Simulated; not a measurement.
# Mn3O8Cd2, r2SCAN: a self-consistent calculation at fixed positions

Program: an electronic-structure code (development build), plane waves with its own PAW datasets. The cell is strained, with displaced atoms. It was generated, and needn't be a real material.

## Input

Lengths are in Å, energies in eV and positions fractional. Keys for the starting density, mixing and convergence are left out.

```yaml
crystal:
  lattice:
    - [0.036539, 5.894515, 0.014985]
    - [5.427408, -2.913266, -0.045587]
    - [1.692938, -0.001632, -4.790949]
  atoms:
    - { symbol: Mn, position: [0.260781, 0.00263, 0.994041] }
    - { symbol: Mn, position: [0.733314, 0.97393, 0.008116] }
    - { symbol: O, position: [0.085886, 0.180695, 0.08395] }
    - { symbol: O, position: [0.904506, 0.835123, 0.898367] }
    - { symbol: Mn, position: [0.001418, 0.003869, 0.486264] }
    - { symbol: O, position: [0.325231, 0.185565, 0.603187] }
    - { symbol: O, position: [0.13577, 0.815819, 0.394331] }
    - { symbol: O, position: [0.679543, 0.814294, 0.396141] }
    - { symbol: O, position: [0.85239, 0.174848, 0.608272] }
    - { symbol: Cd, position: [0.726076, 0.450227, 0.321091] }
    - { symbol: Cd, position: [0.275917, 0.54391, 0.664926] }
    - { symbol: O, position: [0.602464, 0.196258, 0.069534] }
    - { symbol: O, position: [0.415639, 0.806906, 0.927892] }
kpoints:
  mp_grid: { grid: [4, 4, 4], shift: [0.5, 0.5, 0.0] }
magnetization:
  spin_polarized: false
scf:
  occupations: { method: fermi_dirac, width: 0.0574 }
  lower_state_search: "off"
hamiltonian:
  pseudopotentials: { kind: paw }
  xc: r2scan
basis:
  ecutwfc: 500
```

## Result

- Free energy: -32792.4552 eV per cell, -2522.4966 eV per atom (its zero depends on the PAW datasets)
- Energy extrapolated to zero smearing: -32792.3543 eV per cell
- Valence electrons: 133
- k-points at the start of the run: 32
- Spin: not polarised

Electrons near each atom are the smooth valence density's integral over a sphere (radii in Å: Mn 1.40, O 0.95, Cd 1.40). The spheres may overlap, only waves up to 11 Å⁻¹ are summed, and the values aren't ionic charges.

| Atom | Electrons |
|---|---|
| Mn 1 | 15.56 |
| Mn 2 | 16.22 |
| O 3 | 5.72 |
| O 4 | 5.76 |
| Mn 5 | 15.96 |
| O 6 | 5.69 |
| O 7 | 5.69 |
| O 8 | 5.72 |
| O 9 | 5.68 |
| Cd 10 | 18.57 |
| Cd 11 | 18.55 |
| O 12 | 5.64 |
| O 13 | 5.69 |

Long-wave Fourier components of the smooth valence density, as its integral over the cell times exp(-iG·r), in electrons:

| h k l | d, Å | Re | Im |
|---|---|---|---|
| 1 0 0 | 5.139 | 7.40 | 1.01 |
| 0 1 0 | 5.122 | 23.5 | 0.73 |
| 1 -1 0 | 5.079 | 11.2 | 1.31 |
| 0 0 1 | 4.779 | -1.49 | -1.31 |
| 0 1 1 | 4.298 | 21.2 | 1.26 |
| 1 0 1 | 3.831 | 14.5 | 0.36 |
| 1 -1 -1 | 3.826 | 15.3 | -0.44 |
| 1 0 -1 | 3.241 | -37.6 | 2.44 |
| 1 -1 1 | 3.214 | -34.7 | 0.02 |
| 0 1 -1 | 3.020 | 27.4 | 1.05 |
| 1 1 0 | 2.972 | 19.3 | 0.02 |
| 2 -1 0 | 2.947 | 17.0 | -0.08 |
| 1 1 1 | 2.939 | -37.7 | -3.18 |
| 1 -2 0 | 2.937 | 24.8 | -0.42 |

This state isn't known to be the ground state.
